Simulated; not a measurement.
# CrYSr2O6, PBE +U: a self-consistent calculation at fixed positions

Program: an electronic-structure code (development build), plane waves with its own PAW datasets. The cell is a known structure type with other elements put in, at an estimated volume. It was generated, and needn't be a real material.

## Input

Lengths are in Å, energies in eV and positions fractional. Keys for the starting density, mixing and convergence are left out.

```yaml
crystal:
  lattice:
    - [0.0, 4.08619057, 4.08619057]
    - [4.08619057, 0.0, 4.08619057]
    - [4.08619057, 4.08619057, 0.0]
  atoms:
    - { symbol: Cr, position: [0.0, 0.0, 0.0], spin: 1.0 }
    - { symbol: "Y", position: [0.5, 0.5, 0.5] }
    - { symbol: Sr, position: [0.25, 0.25, 0.25] }
    - { symbol: Sr, position: [0.75, 0.75, 0.75] }
    - { symbol: O, position: [0.772870289, 0.227129711, 0.227129711] }
    - { symbol: O, position: [0.227129711, 0.772870289, 0.772870289] }
    - { symbol: O, position: [0.227129711, 0.772870289, 0.227129711] }
    - { symbol: O, position: [0.772870289, 0.227129711, 0.772870289] }
    - { symbol: O, position: [0.227129711, 0.227129711, 0.772870289] }
    - { symbol: O, position: [0.772870289, 0.772870289, 0.227129711] }
kpoints:
  mp_grid: { grid: [4, 4, 4], shift: [0.0, 0.0, 0.0] }
magnetization:
  spin_polarized: true
scf:
  occupations: { method: fermi_dirac, width: 0.0769 }
hamiltonian:
  pseudopotentials: { kind: paw }
  xc: pbe
  hubbard:
    projectors: all-electron-ortho-atomic
    sites: [{ species: Cr, l: d, u_eff: 4.09 }]
basis:
  ecutwfc: 420
```

## Result

- Free energy: -17726.7308 eV per cell, -1772.6731 eV per atom (its zero depends on the PAW datasets)
- Energy extrapolated to zero smearing: -17726.7257 eV per cell
- Valence electrons: 81
- k-points at the start of the run: 36 (the crystal's symmetry wasn't imposed)
- Spin: collinear
- Total spin moment of the cell: about 1.0 μB

Electrons near each atom are the smooth valence density's integral over a sphere (radii in Å: Cr 1.40, Y 1.40, Sr 1.40, O 0.95). The spheres may overlap, only waves up to 11 Å⁻¹ are summed, and the values aren't ionic charges. The spin moments are the program's own, from other spheres that don't overlap.

| Atom | Electrons | Spin moment, μB |
|---|---|---|
| Cr 1 | 15.21 | 1.06 |
| Y 2 | 9.21 | 0.00 |
| Sr 3 | 7.97 | 0.00 |
| Sr 4 | 7.97 | 0.00 |
| O 5 | 5.69 | -0.05 |
| O 6 | 5.69 | -0.05 |
| O 7 | 5.69 | -0.05 |
| O 8 | 5.69 | -0.05 |
| O 9 | 5.69 | -0.05 |
| O 10 | 5.69 | -0.05 |

Eigenvalues of the Hubbard occupation matrices (spin up; spin down):

- Cr 1 3d: 0.41 0.41 0.48 0.48 0.96; 0.19 0.25 0.25 0.41 0.41

Long-wave Fourier components of the smooth valence density, as its integral over the cell times exp(-iG·r), in electrons:

| h k l | d, Å | Re | Im |
|---|---|---|---|
| 0 0 1 | 4.718 | 8.31 | 0.00 |
| 0 1 0 | 4.718 | 8.30 | 0.00 |
| 1 0 0 | 4.718 | 8.31 | 0.00 |
| 1 1 1 | 4.718 | 8.31 | 0.00 |
| 0 1 1 | 4.086 | 16.3 | 0.00 |
| 1 0 1 | 4.086 | 16.3 | 0.00 |
| 1 1 0 | 4.086 | 16.3 | 0.00 |
| 0 1 -1 | 2.889 | 14.6 | 0.00 |
| 1 0 -1 | 2.889 | 14.7 | 0.00 |
| 1 1 2 | 2.889 | 14.7 | 0.00 |
| 1 2 1 | 2.889 | 14.6 | 0.00 |
| 1 -1 0 | 2.889 | 14.6 | 0.00 |
| 2 1 1 | 2.889 | 14.7 | 0.00 |
| 0 1 2 | 2.464 | 2.76 | 0.00 |

This state isn't known to be the ground state.
